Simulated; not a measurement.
# N6S6O4, a composed functional: a self-consistent calculation at fixed positions

Program: an electronic-structure code (development build), plane waves with its own PAW datasets. The cell is disordered. It was generated, and needn't be a real material.

## Input

Lengths are in Å, energies in eV and positions fractional. Keys for the starting density, mixing and convergence are left out.

```yaml
crystal:
  lattice:
    - [6.015162, -0.778912, -0.942588]
    - [-0.05304, 6.461336, 0.148008]
    - [0.109368, -0.010558, 5.672182]
  atoms:
    - { symbol: "N", position: [0.6077, 0.606049, 0.997551] }
    - { symbol: "N", position: [0.917525, 0.923249, 0.354617] }
    - { symbol: "N", position: [0.842029, 0.89182, 0.96786] }
    - { symbol: "N", position: [0.289762, 0.550639, 0.357441] }
    - { symbol: "N", position: [0.047253, 0.812225, 0.704882] }
    - { symbol: "N", position: [0.535652, 0.894979, 0.127989] }
    - { symbol: S, position: [0.476423, 0.869586, 0.686438] }
    - { symbol: S, position: [0.232914, 0.501409, 0.774251] }
    - { symbol: S, position: [0.995986, 0.32289, 0.105487] }
    - { symbol: S, position: [0.252613, 0.181338, 0.482484] }
    - { symbol: S, position: [0.679784, 0.195286, 0.380262] }
    - { symbol: S, position: [0.608122, 0.272362, 0.820133] }
    - { symbol: O, position: [0.394349, 0.33793, 0.127877] }
    - { symbol: O, position: [0.948209, 0.122987, 0.715692] }
    - { symbol: O, position: [0.23651, 0.860541, 0.283536] }
    - { symbol: O, position: [0.82019, 0.58604, 0.333768] }
kpoints:
  mp_grid: { grid: [3, 3, 3], shift: [0.5, 0.5, 0.5] }
magnetization:
  spin_polarized: false
scf:
  occupations: { method: cold, width: 0.2116 }
  lower_state_search: "off"
hamiltonian:
  pseudopotentials: { kind: paw }
  xc: { exchange: r2scan, correlation: pbe }
basis:
  ecutwfc: 500
```

## Result

- Free energy: -9962.2638 eV per cell, -622.6415 eV per atom (its zero depends on the PAW datasets)
- Energy extrapolated to zero smearing: -9962.2722 eV per cell
- Valence electrons: 90
- k-points at the start of the run: 14
- Spin: not polarised

Electrons near each atom are the smooth valence density's integral over a sphere (radii in Å: N 1.02, S 1.32, O 0.95). The spheres may overlap, only waves up to 11 Å⁻¹ are summed, and the values aren't ionic charges.

| Atom | Electrons |
|---|---|
| N 1 | 4.13 |
| N 2 | 4.11 |
| N 3 | 4.13 |
| N 4 | 4.14 |
| N 5 | 4.10 |
| N 6 | 4.14 |
| S 7 | 4.78 |
| S 8 | 4.85 |
| S 9 | 4.80 |
| S 10 | 4.85 |
| S 11 | 4.82 |
| S 12 | 4.90 |
| O 13 | 5.32 |
| O 14 | 5.30 |
| O 15 | 5.25 |
| O 16 | 5.21 |

Long-wave Fourier components of the smooth valence density, as its integral over the cell times exp(-iG·r), in electrons:

| h k l | d, Å | Re | Im |
|---|---|---|---|
| 0 1 0 | 6.401 | 4.04 | 0.07 |
| 1 0 0 | 6.025 | 0.16 | -0.80 |
| 0 0 1 | 5.622 | 0.41 | -7.11 |
| 1 -1 0 | 4.722 | 5.65 | 2.91 |
| 1 0 -1 | 4.413 | -5.57 | 2.94 |
| 0 1 1 | 4.229 | -2.10 | 4.09 |
| 0 1 -1 | 4.219 | -7.28 | -4.33 |
| 1 1 0 | 4.115 | 5.44 | 6.00 |
| 1 0 1 | 3.862 | -7.95 | 8.92 |
| 1 -1 -1 | 3.820 | 10.6 | 4.79 |
| 1 1 -1 | 3.471 | -0.93 | -5.40 |
| 1 -1 1 | 3.441 | -0.81 | 5.28 |
| 0 2 0 | 3.200 | -1.53 | 7.87 |
| 1 1 1 | 3.188 | -4.84 | 5.02 |

This state isn't known to be the ground state.
